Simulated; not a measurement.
# Co4C4O12, PBE: a self-consistent calculation at fixed positions

Program: an electronic-structure code (development build), plane waves with its own PAW datasets. The cell matches entry 9007713 of the Crystallography Open Database, at 1.010 times its volume per atom.

## Input

Lengths are in Å, energies in eV and positions fractional. Keys for the starting density, mixing and convergence are left out.

```yaml
crystal:
  lattice:
    - [4.67762212, 2.70063493, 10.00919624]
    - [-2.33881106, 1.35031747, 5.00459812]
    - [0.0, -2.7006249, 5.00459812]
  atoms:
    - { symbol: Co, position: [0.0, 0.0, 0.0], spin: 3.0 }
    - { symbol: Co, position: [0.5, 0.0, 0.0], spin: 3.0 }
    - { symbol: Co, position: [0.25, 0.5, 0.5], spin: -3.0 }
    - { symbol: Co, position: [0.75, 0.5, 0.5], spin: -3.0 }
    - { symbol: C, position: [0.125, 0.25, 0.25], spin: 0.0 }
    - { symbol: C, position: [0.625, 0.25, 0.25], spin: 0.0 }
    - { symbol: C, position: [0.375, 0.75, 0.75], spin: 0.0 }
    - { symbol: C, position: [0.875, 0.75, 0.75], spin: 0.0 }
    - { symbol: O, position: [0.4867, 0.25, 0.5266], spin: 0.0 }
    - { symbol: O, position: [0.9867, 0.25, 0.5266], spin: 0.0 }
    - { symbol: O, position: [0.2633, 0.9734, 0.25], spin: 0.0 }
    - { symbol: O, position: [0.7633, 0.9734, 0.25], spin: 0.0 }
    - { symbol: O, position: [0.125, 0.5266, 0.9734], spin: 0.0 }
    - { symbol: O, position: [0.625, 0.5266, 0.9734], spin: 0.0 }
    - { symbol: O, position: [0.0133, 0.75, 0.4734], spin: 0.0 }
    - { symbol: O, position: [0.5133, 0.75, 0.4734], spin: 0.0 }
    - { symbol: O, position: [0.2367, 0.0266, 0.75], spin: 0.0 }
    - { symbol: O, position: [0.7367, 0.0266, 0.75], spin: 0.0 }
    - { symbol: O, position: [0.375, 0.4734, 0.0266], spin: 0.0 }
    - { symbol: O, position: [0.875, 0.4734, 0.0266], spin: 0.0 }
kpoints:
  mp_grid: { grid: [3, 5, 5], shift: [0.0, 0.0, 0.0] }
magnetization:
  spin_polarized: true
scf:
  occupations: { method: fermi_dirac, width: 0.0413 }
hamiltonian:
  pseudopotentials: { kind: paw }
  xc: pbe
basis:
  ecutwfc: 420
```

## Result

- Free energy: -28309.7308 eV per cell, -1415.4865 eV per atom (its zero depends on the PAW datasets)
- Energy extrapolated to zero smearing: -28309.7304 eV per cell
- Valence electrons: 156
- k-points at the start of the run: 38
- Spin: collinear
- Total spin moment of the cell: about 0.0 μB

Electrons near each atom are the smooth valence density's integral over a sphere (radii in Å: Co 1.39, C 1.06, O 0.95). The spheres may overlap, only waves up to 11 Å⁻¹ are summed, and the values aren't ionic charges. The spin moments are the program's own, from other spheres that don't overlap.

| Atom | Electrons | Spin moment, μB |
|---|---|---|
| Co 1 | 16.36 | 2.48 |
| Co 2 | 16.36 | 2.48 |
| Co 3 | 16.36 | -2.48 |
| Co 4 | 16.36 | -2.48 |
| C 5 | 5.84 | 0.00 |
| C 6 | 5.84 | 0.00 |
| C 7 | 5.84 | 0.00 |
| C 8 | 5.84 | 0.00 |
| O 9 | 5.96 | 0.00 |
| O 10 | 5.96 | 0.00 |
| O 11 | 5.96 | 0.00 |
| O 12 | 5.96 | 0.00 |
| O 13 | 5.96 | 0.00 |
| O 14 | 5.96 | 0.00 |
| O 15 | 5.96 | 0.00 |
| O 16 | 5.96 | 0.00 |
| O 17 | 5.96 | 0.00 |
| O 18 | 5.96 | 0.00 |
| O 19 | 5.96 | 0.00 |
| O 20 | 5.96 | 0.00 |

Long-wave Fourier components of the smooth valence density, as its integral over the cell times exp(-iG·r), in electrons:

| h k l | d, Å | Re | Im |
|---|---|---|---|
| 2 1 0 | 3.565 | 31.2 | 0.00 |
| 2 0 1 | 3.565 | 31.2 | 0.00 |
| 0 1 1 | 3.565 | 31.2 | 0.00 |
| 2 2 1 | 2.753 | 66.0 | 0.00 |
| 4 1 1 | 2.753 | 66.0 | 0.00 |
| 2 1 2 | 2.753 | 66.0 | 0.00 |
| 4 2 2 | 2.502 | -7.85 | 0.00 |
| 0 1 -1 | 2.339 | 30.0 | 0.00 |
| 2 0 -1 | 2.339 | 30.1 | 0.00 |
| 2 -1 0 | 2.339 | 30.1 | 0.00 |
| 2 2 0 | 2.119 | -29.9 | 0.00 |
| 4 1 0 | 2.119 | 29.9 | 0.00 |
| 2 0 2 | 2.119 | 29.9 | 0.00 |
| 0 1 2 | 2.119 | -29.9 | 0.00 |

This state isn't known to be the ground state.
